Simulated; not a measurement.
# Rh4Si6, r2SCAN: a self-consistent calculation at fixed positions

Program: an electronic-structure code (development build), plane waves with its own PAW datasets. The cell is a known structure type with other elements put in, then strained and with its atoms displaced. It was generated, and needn't be a real material.

## Input

Lengths are in Å, energies in eV and positions fractional. Keys for the starting density, mixing and convergence are left out.

```yaml
crystal:
  lattice:
    - [1.723812, 2.976682, -0.087082]
    - [-1.659348, 2.939464, -0.064634]
    - [-0.099006, -0.386317, 14.991199]
  atoms:
    - { symbol: Rh, position: [0.315278, 0.356729, 0.14474] }
    - { symbol: Rh, position: [0.694804, 0.631057, 0.65006] }
    - { symbol: Rh, position: [0.269138, 0.327859, 0.350814] }
    - { symbol: Rh, position: [0.708108, 0.601496, 0.841192] }
    - { symbol: Si, position: [0.387168, 0.327231, 0.97299] }
    - { symbol: Si, position: [0.72794, 0.6078, 0.478414] }
    - { symbol: Si, position: [0.397306, 0.350733, 0.53099] }
    - { symbol: Si, position: [0.640546, 0.626234, 0.016929] }
    - { symbol: Si, position: [0.385315, 0.343273, 0.742065] }
    - { symbol: Si, position: [0.570898, 0.691796, 0.25136] }
kpoints:
  mp_grid: { grid: [6, 6, 2], shift: [0.0, 0.5, 0.5] }
magnetization:
  spin_polarized: false
scf:
  occupations: { method: fermi_dirac, width: 0.1178 }
  lower_state_search: "off"
hamiltonian:
  pseudopotentials: { kind: paw }
  xc: r2scan
basis:
  ecutwfc: 500
```

## Result

- Free energy: -29491.7402 eV per cell, -2949.1740 eV per atom (its zero depends on the PAW datasets)
- Energy extrapolated to zero smearing: -29491.6645 eV per cell
- Valence electrons: 92
- k-points at the start of the run: 36
- Spin: not polarised

Electrons near each atom are the smooth valence density's integral over a sphere (radii in Å: Rh 1.40, Si 1.40). The spheres may overlap, only waves up to 11 Å⁻¹ are summed, and the values aren't ionic charges.

| Atom | Electrons |
|---|---|
| Rh 1 | 16.32 |
| Rh 2 | 16.58 |
| Rh 3 | 16.36 |
| Rh 4 | 16.39 |
| Si 5 | 4.38 |
| Si 6 | 4.24 |
| Si 7 | 4.29 |
| Si 8 | 4.39 |
| Si 9 | 3.88 |
| Si 10 | 3.60 |

Long-wave Fourier components of the smooth valence density, as its integral over the cell times exp(-iG·r), in electrons:

| h k l | d, Å | Re | Im |
|---|---|---|---|
| 0 0 1 | 14.976 | -0.57 | 1.36 |
| 0 0 2 | 7.488 | -13.9 | -1.09 |
| 0 0 3 | 4.992 | 0.52 | -3.00 |
| 0 0 4 | 3.744 | -30.2 | -2.91 |
| 0 0 5 | 2.995 | 1.32 | 0.82 |
| 1 0 0 | 2.963 | -16.1 | 0.29 |
| 1 1 0 | 2.955 | -23.3 | -3.77 |
| 1 1 -1 | 2.927 | -22.5 | -1.60 |
| 1 0 -1 | 2.927 | 29.4 | 0.66 |
| 0 1 0 | 2.909 | -30.4 | -3.83 |
| 1 0 1 | 2.887 | -32.5 | -1.24 |
| 1 1 1 | 2.871 | 28.3 | 5.81 |
| 0 1 -1 | 2.863 | 21.8 | 3.27 |
| 0 1 1 | 2.848 | -24.1 | -4.55 |

This state isn't known to be the ground state.
